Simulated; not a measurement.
# O9P3KNi, PBE: a self-consistent calculation at fixed positions

Program: an electronic-structure code (development build), plane waves with its own PAW datasets. The cell matches entry 1526546 of the Crystallography Open Database, at 1.035 times its volume per atom.

## Input

Lengths are in Å, energies in eV and positions fractional. Keys for the starting density, mixing and convergence are left out.

```yaml
crystal:
  lattice:
    - [5.096146, 2.942261, 2.347555]
    - [-5.096146, 2.942261, 2.347555]
    - [0.0, -5.884522, 2.347555]
  atoms:
    - { symbol: O, position: [0.6401, 0.9022, 0.9425] }
    - { symbol: O, position: [0.9425, 0.6401, 0.9022] }
    - { symbol: O, position: [0.9022, 0.9425, 0.6401] }
    - { symbol: P, position: [0.4795, 0.0311, 0.8974] }
    - { symbol: P, position: [0.8974, 0.4795, 0.0311] }
    - { symbol: P, position: [0.0311, 0.8974, 0.4795] }
    - { symbol: O, position: [0.2751, 0.8695, 0.6217] }
    - { symbol: O, position: [0.6217, 0.2751, 0.8695] }
    - { symbol: O, position: [0.8695, 0.6217, 0.2751] }
    - { symbol: K, position: [0.4933, 0.4933, 0.4933] }
    - { symbol: O, position: [0.3653, 0.0995, 0.0686] }
    - { symbol: O, position: [0.0686, 0.3653, 0.0995] }
    - { symbol: O, position: [0.0995, 0.0686, 0.3653] }
    - { symbol: Ni, position: [0.0, 0.0, 0.0] }
kpoints:
  mp_grid: { grid: [3, 3, 3], shift: [0.0, 0.0, 0.0] }
magnetization:
  spin_polarized: false
scf:
  occupations: { method: fermi_dirac }
  lower_state_search: "off"
hamiltonian:
  pseudopotentials: { kind: paw }
  xc: pbe
basis:
  ecutwfc: 420
```

## Result

- Free energy: -14756.2262 eV per cell, -1054.0162 eV per atom (its zero depends on the PAW datasets)
- Energy extrapolated to zero smearing: -14756.0931 eV per cell
- Valence electrons: 96
- k-points at the start of the run: 6
- Spin: not polarised

Electrons near each atom are the smooth valence density's integral over a sphere (radii in Å: O 0.95, P 1.39, K 1.40, Ni 1.38). The spheres may overlap, only waves up to 11 Å⁻¹ are summed, and the values aren't ionic charges.

| Atom | Electrons |
|---|---|
| O 1 | 5.90 |
| O 2 | 5.90 |
| O 3 | 5.90 |
| P 4 | 9.33 |
| P 5 | 9.33 |
| P 6 | 9.33 |
| O 7 | 5.99 |
| O 8 | 5.99 |
| O 9 | 5.99 |
| K 10 | 7.83 |
| O 11 | 5.89 |
| O 12 | 5.89 |
| O 13 | 5.89 |
| Ni 14 | 17.53 |

Long-wave Fourier components of the smooth valence density, as the integral over the cell of the density times exp(-iG·r), in electrons:

| h k l | d, Å | Re | Im |
|---|---|---|---|
| 0 0 1 | 5.505 | 22.7 | 2.73 |
| 0 1 0 | 5.505 | 22.7 | 2.73 |
| 1 0 0 | 5.505 | 22.7 | 2.73 |
| 1 -1 0 | 5.096 | 18.2 | -17.4 |
| 0 1 -1 | 5.096 | 18.2 | -17.4 |
| 1 0 -1 | 5.096 | 18.2 | 17.4 |
| 1 1 -1 | 3.740 | -5.07 | -6.28 |
| 1 -1 1 | 3.740 | -5.07 | -6.28 |
| 1 -1 -1 | 3.740 | -5.07 | 6.28 |
| 1 1 0 | 3.271 | 7.10 | -0.57 |
| 0 1 1 | 3.271 | 7.10 | -0.57 |
| 1 0 1 | 3.271 | 7.10 | -0.57 |
| 0 2 -1 | 3.015 | 16.2 | 0.09 |
| 0 1 -2 | 3.015 | 13.9 | 1.33 |

This state isn't known to be the ground state. Spin polarisation was switched off, and a magnetic state may lie much lower.
